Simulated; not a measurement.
# Te6Ba2YRu, PBE: a self-consistent calculation at fixed positions

Program: an electronic-structure code (development build), plane waves with its own PAW datasets. The cell is a known structure type with other elements put in, at an estimated volume. It was generated, and needn't be a real material.

## Input

Lengths are in Å, energies in eV and positions fractional. Keys for the starting density, mixing and convergence are left out.

```yaml
crystal:
  lattice:
    - [0.0, 5.291098, 5.291098]
    - [5.291098, 0.0, 5.291098]
    - [5.291098, 5.291098, 0.0]
  atoms:
    - { symbol: Te, position: [0.7343, 0.2657, 0.2657] }
    - { symbol: Te, position: [0.2657, 0.7343, 0.2657] }
    - { symbol: Te, position: [0.2657, 0.7343, 0.7343] }
    - { symbol: Te, position: [0.7343, 0.2657, 0.7343] }
    - { symbol: Te, position: [0.2657, 0.2657, 0.7343] }
    - { symbol: Te, position: [0.7343, 0.7343, 0.2657] }
    - { symbol: Ba, position: [0.25, 0.25, 0.25] }
    - { symbol: Ba, position: [0.75, 0.75, 0.75] }
    - { symbol: "Y", position: [0.0, 0.0, 0.0] }
    - { symbol: Ru, position: [0.5, 0.5, 0.5] }
kpoints:
  mp_grid: { grid: [3, 3, 3], shift: [0.0, 0.0, 0.0] }
magnetization:
  spin_polarized: false
scf:
  occupations: { method: methfessel_paxton, width: 0.2701 }
  lower_state_search: "off"
hamiltonian:
  pseudopotentials: { kind: paw }
  xc: pbe
basis:
  ecutwfc: 420
```

## Result

- Free energy: -63512.8956 eV per cell, -6351.2896 eV per atom (its zero depends on the PAW datasets)
- Energy extrapolated to zero smearing: -63512.8823 eV per cell
- Valence electrons: 143
- k-points at the start of the run: 4
- Spin: not polarised

Electrons near each atom are the smooth valence density's integral over a sphere (radii in Å: Te 1.40, Ba 1.40, Y 1.40, Ru 1.40). The spheres may overlap, only waves up to 11 Å⁻¹ are summed, and the values aren't ionic charges.

| Atom | Electrons |
|---|---|
| Te 1 | 14.29 |
| Te 2 | 14.29 |
| Te 3 | 14.29 |
| Te 4 | 14.29 |
| Te 5 | 14.29 |
| Te 6 | 14.29 |
| Ba 7 | 7.32 |
| Ba 8 | 7.32 |
| Y 9 | 9.16 |
| Ru 10 | 15.83 |

Long-wave Fourier components of the smooth valence density, as its integral over the cell times exp(-iG·r), in electrons:

| h k l | d, Å | Re | Im |
|---|---|---|---|
| 0 0 1 | 6.110 | -13.3 | 0.00 |
| 0 1 0 | 6.110 | -13.3 | 0.00 |
| 1 0 0 | 6.110 | -13.3 | 0.00 |
| 1 1 1 | 6.110 | -13.3 | 0.00 |
| 0 1 1 | 5.291 | 35.3 | 0.00 |
| 1 0 1 | 5.291 | 35.3 | 0.00 |
| 1 1 0 | 5.291 | 35.3 | 0.00 |
| 0 1 -1 | 3.741 | 5.99 | 0.00 |
| 1 0 -1 | 3.741 | 5.99 | 0.00 |
| 1 1 2 | 3.741 | 5.99 | 0.00 |
| 1 2 1 | 3.741 | 5.99 | 0.00 |
| 1 -1 0 | 3.741 | 5.99 | 0.00 |
| 2 1 1 | 3.741 | 5.99 | 0.00 |
| 0 1 2 | 3.191 | -2.85 | 0.00 |

This state isn't known to be the ground state.
